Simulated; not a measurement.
# Bi2S4ClGd, PBE: a self-consistent calculation at fixed positions

Program: an electronic-structure code (development build), plane waves with its own PAW datasets. The cell is a known structure type with other elements put in, then strained and with its atoms displaced. It was generated, and needn't be a real material.

## Input

Lengths are in Å, energies in eV and positions fractional. Keys for the starting density, mixing and convergence are left out.

```yaml
crystal:
  lattice:
    - [4.293917, -0.017452, -0.063005]
    - [-0.017452, 4.272565, -0.000379]
    - [-0.145036, -0.000873, 9.789857]
  atoms:
    - { symbol: Bi, position: [0.432026, 0.566079, 0.745249] }
    - { symbol: Bi, position: [0.557116, 0.511244, 0.268576] }
    - { symbol: S, position: [0.5234, 0.948392, 0.860488] }
    - { symbol: S, position: [0.000472, 0.572737, 0.845524] }
    - { symbol: S, position: [0.462162, 0.970511, 0.154461] }
    - { symbol: S, position: [0.016111, 0.526494, 0.18617] }
    - { symbol: Cl, position: [0.074526, 0.994054, 0.498504] }
    - { symbol: Gd, position: [0.010651, 0.983144, 0.012303] }
kpoints:
  mp_grid: { grid: [4, 4, 2], shift: [0.5, 0.5, 0.0] }
magnetization:
  spin_polarized: false
scf:
  occupations: { method: fermi_dirac }
  lower_state_search: "off"
hamiltonian:
  pseudopotentials: { kind: paw }
  xc: pbe
basis:
  ecutwfc: 420
```

## Result

- Free energy: -38801.9669 eV per cell, -4850.2459 eV per atom (its zero depends on the PAW datasets)
- Energy extrapolated to zero smearing: -38801.6184 eV per cell
- Valence electrons: 79
- k-points at the start of the run: 16
- Spin: not polarised

Electrons near each atom are the smooth valence density's integral over a sphere (radii in Å: Bi 1.40, S 1.32, Cl 1.28, Gd 1.40). The spheres may overlap, only waves up to 11 Å⁻¹ are summed, and the values aren't ionic charges.

| Atom | Electrons |
|---|---|
| Bi 1 | 13.55 |
| Bi 2 | 13.26 |
| S 3 | 6.10 |
| S 4 | 5.97 |
| S 5 | 5.83 |
| S 6 | 5.91 |
| Cl 7 | 6.12 |
| Gd 8 | 16.35 |

Long-wave Fourier components of the smooth valence density, as its integral over the cell times exp(-iG·r), in electrons:

| h k l | d, Å | Re | Im |
|---|---|---|---|
| 0 0 1 | 9.787 | 20.1 | -2.11 |
| 0 0 2 | 4.893 | -9.71 | 1.01 |
| 1 0 0 | 4.292 | -1.22 | -4.69 |
| 0 1 0 | 4.272 | -1.35 | 11.1 |
| 1 0 -1 | 3.974 | 3.09 | 1.79 |
| 0 1 -1 | 3.916 | 14.7 | 3.41 |
| 0 1 1 | 3.915 | 6.10 | 3.43 |
| 1 0 1 | 3.889 | 14.9 | -0.35 |
| 1 0 -2 | 3.275 | 30.9 | 1.04 |
| 0 0 3 | 3.262 | -0.81 | -0.59 |
| 0 1 -2 | 3.219 | 33.4 | -0.30 |
| 0 1 2 | 3.218 | 31.1 | -7.18 |
| 1 0 2 | 3.181 | 25.9 | -4.07 |
| 1 -1 0 | 3.041 | 16.2 | -0.25 |

This state isn't known to be the ground state.
